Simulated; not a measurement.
# Sb3Ti2Ni, a composed functional: a self-consistent calculation at fixed positions

Program: an electronic-structure code (development build), plane waves with its own PAW datasets. The cell is a known structure type with other elements put in, at an estimated volume. It was generated, and needn't be a real material.

## Input

Lengths are in Å, energies in eV and positions fractional. Keys for the starting density, mixing and convergence are left out.

```yaml
crystal:
  lattice:
    - [3.906702, 0.0, 0.0]
    - [0.0, 3.906702, 0.0]
    - [0.0, 0.0, 8.606832]
  atoms:
    - { symbol: Sb, position: [0.0, 0.5, 0.3835] }
    - { symbol: Sb, position: [0.5, 0.0, 0.6165] }
    - { symbol: Ti, position: [0.0, 0.5, 0.7315] }
    - { symbol: Ti, position: [0.5, 0.0, 0.2685] }
    - { symbol: Sb, position: [0.5, 0.5, 0.0] }
    - { symbol: Ni, position: [0.0, 0.0, 0.0] }
kpoints:
  mp_grid: { grid: [5, 5, 2], shift: [0.5, 0.5, 0.5] }
magnetization:
  spin_polarized: false
scf:
  occupations: { method: cold, width: 0.134 }
  lower_state_search: "off"
hamiltonian:
  pseudopotentials: { kind: paw }
  xc: { exchange: { pbe: 0.29, b88: 0.71 }, correlation: lda }
basis:
  ecutwfc: 420
```

## Result

- Free energy: -30602.0128 eV per cell, -5100.3355 eV per atom (its zero depends on the PAW datasets)
- Energy extrapolated to zero smearing: -30602.0104 eV per cell
- Valence electrons: 87
- k-points at the start of the run: 6
- Spin: not polarised

Electrons near each atom are the smooth valence density's integral over a sphere (radii in Å: Sb 1.40, Ti 1.40, Ni 1.38). The spheres may overlap, only waves up to 11 Å⁻¹ are summed, and the values aren't ionic charges.

| Atom | Electrons |
|---|---|
| Sb 1 | 13.22 |
| Sb 2 | 13.22 |
| Ti 3 | 10.71 |
| Ti 4 | 10.71 |
| Sb 5 | 13.19 |
| Ni 6 | 17.42 |

Long-wave Fourier components of the smooth valence density, as its integral over the cell times exp(-iG·r), in electrons:

| h k l | d, Å | Re | Im |
|---|---|---|---|
| 0 0 1 | 8.607 | 7.95 | 0.00 |
| 0 0 2 | 4.303 | 11.5 | 0.00 |
| 0 1 0 | 3.907 | 4.39 | 0.00 |
| 1 0 0 | 3.907 | 4.39 | 0.00 |
| 0 1 1 | 3.557 | 4.56 | -2.77 |
| 0 1 -1 | 3.557 | 4.56 | 2.77 |
| 1 0 1 | 3.557 | 4.56 | 2.77 |
| 1 0 -1 | 3.557 | 4.56 | -2.77 |
| 0 1 2 | 2.893 | 4.81 | -13.9 |
| 0 1 -2 | 2.893 | 4.81 | 13.9 |
| 1 0 2 | 2.893 | 4.81 | 13.9 |
| 1 0 -2 | 2.893 | 4.81 | -13.9 |
| 0 0 3 | 2.869 | 36.9 | 0.00 |
| 1 1 0 | 2.763 | -8.76 | 0.00 |

This state isn't known to be the ground state.
